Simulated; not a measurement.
# Co8Dy4, PBE: a self-consistent calculation at fixed positions

Program: an electronic-structure code (development build), plane waves with its own PAW datasets. The cell matches entry 1524188 of the Crystallography Open Database, at 0.979 times its volume per atom.

## Input

Lengths are in Å, energies in eV and positions fractional. Keys for the starting density, mixing and convergence are left out.

```yaml
crystal:
  lattice:
    - [0.0, 7.14358606, 7.14358606]
    - [3.57179303, 0.0, 3.57179303]
    - [3.57179303, 3.57179303, 0.0]
  atoms:
    - { symbol: Co, position: [0.3125, 0.625, 0.625] }
    - { symbol: Co, position: [0.8125, 0.625, 0.625] }
    - { symbol: Co, position: [0.0625, 0.625, 0.625] }
    - { symbol: Co, position: [0.5625, 0.625, 0.625] }
    - { symbol: Co, position: [0.3125, 0.625, 0.125] }
    - { symbol: Co, position: [0.8125, 0.625, 0.125] }
    - { symbol: Co, position: [0.3125, 0.125, 0.625] }
    - { symbol: Co, position: [0.8125, 0.125, 0.625] }
    - { symbol: Dy, position: [0.0, 0.0, 0.0] }
    - { symbol: Dy, position: [0.5, 0.0, 0.0] }
    - { symbol: Dy, position: [0.125, 0.25, 0.25] }
    - { symbol: Dy, position: [0.625, 0.25, 0.25] }
kpoints:
  mp_grid: { grid: [3, 5, 5], shift: [0.5, 0.5, 0.5] }
magnetization:
  spin_polarized: true
scf:
  occupations: { method: methfessel_paxton, width: 0.0971 }
hamiltonian:
  pseudopotentials: { kind: paw }
  xc: pbe
basis:
  ecutwfc: 420
```

## Result

- Free energy: -83432.3794 eV per cell, -6952.6983 eV per atom (its zero depends on the PAW datasets)
- Energy extrapolated to zero smearing: -83432.3783 eV per cell
- Valence electrons: 216
- k-points at the start of the run: 24
- Spin: collinear

Electrons near each atom are the smooth valence density's integral over a sphere (radii in Å: Co 1.39, Dy 1.40). The spheres may overlap, only waves up to 11 Å⁻¹ are summed, and the values aren't ionic charges. The spin moments are the program's own, from other spheres that don't overlap.

| Atom | Electrons | Spin moment, μB |
|---|---|---|
| Co 1 | 16.82 | 1.23 |
| Co 2 | 16.82 | 1.23 |
| Co 3 | 16.82 | 1.24 |
| Co 4 | 16.82 | 1.24 |
| Co 5 | 16.82 | 1.22 |
| Co 6 | 16.82 | 1.22 |
| Co 7 | 16.82 | 1.22 |
| Co 8 | 16.82 | 1.22 |
| Dy 9 | 18.02 | 4.61 |
| Dy 10 | 18.02 | 4.61 |
| Dy 11 | 18.02 | 4.61 |
| Dy 12 | 18.02 | 4.61 |

Long-wave Fourier components of the smooth valence density, as its integral over the cell times exp(-iG·r), in electrons:

| h k l | d, Å | Re | Im |
|---|---|---|---|
| 0 0 1 | 4.124 | -10.2 | 10.2 |
| 0 1 0 | 4.124 | -10.2 | 10.2 |
| 2 0 0 | 4.124 | -10.2 | 10.2 |
| 2 1 1 | 4.124 | -10.2 | -10.2 |
| 0 1 -1 | 2.526 | 43.6 | 0.00 |
| 2 0 -1 | 2.526 | 43.6 | 0.00 |
| 2 1 2 | 2.526 | 43.6 | 0.00 |
| 2 2 1 | 2.526 | 43.6 | 0.00 |
| 2 -1 0 | 2.526 | 43.6 | 0.00 |
| 4 1 1 | 2.526 | 43.6 | 0.00 |
| 0 1 2 | 2.154 | 47.3 | 47.3 |
| 0 2 1 | 2.154 | 47.3 | 47.3 |
| 2 0 2 | 2.154 | 47.4 | 47.4 |
| 2 1 -1 | 2.154 | 47.4 | -47.4 |

A later search on this cell and these settings reached a state 2.5 meV per atom lower, so the state above isn't the ground state. An open f shell has many self-consistent states, and a run often ends in a higher one.
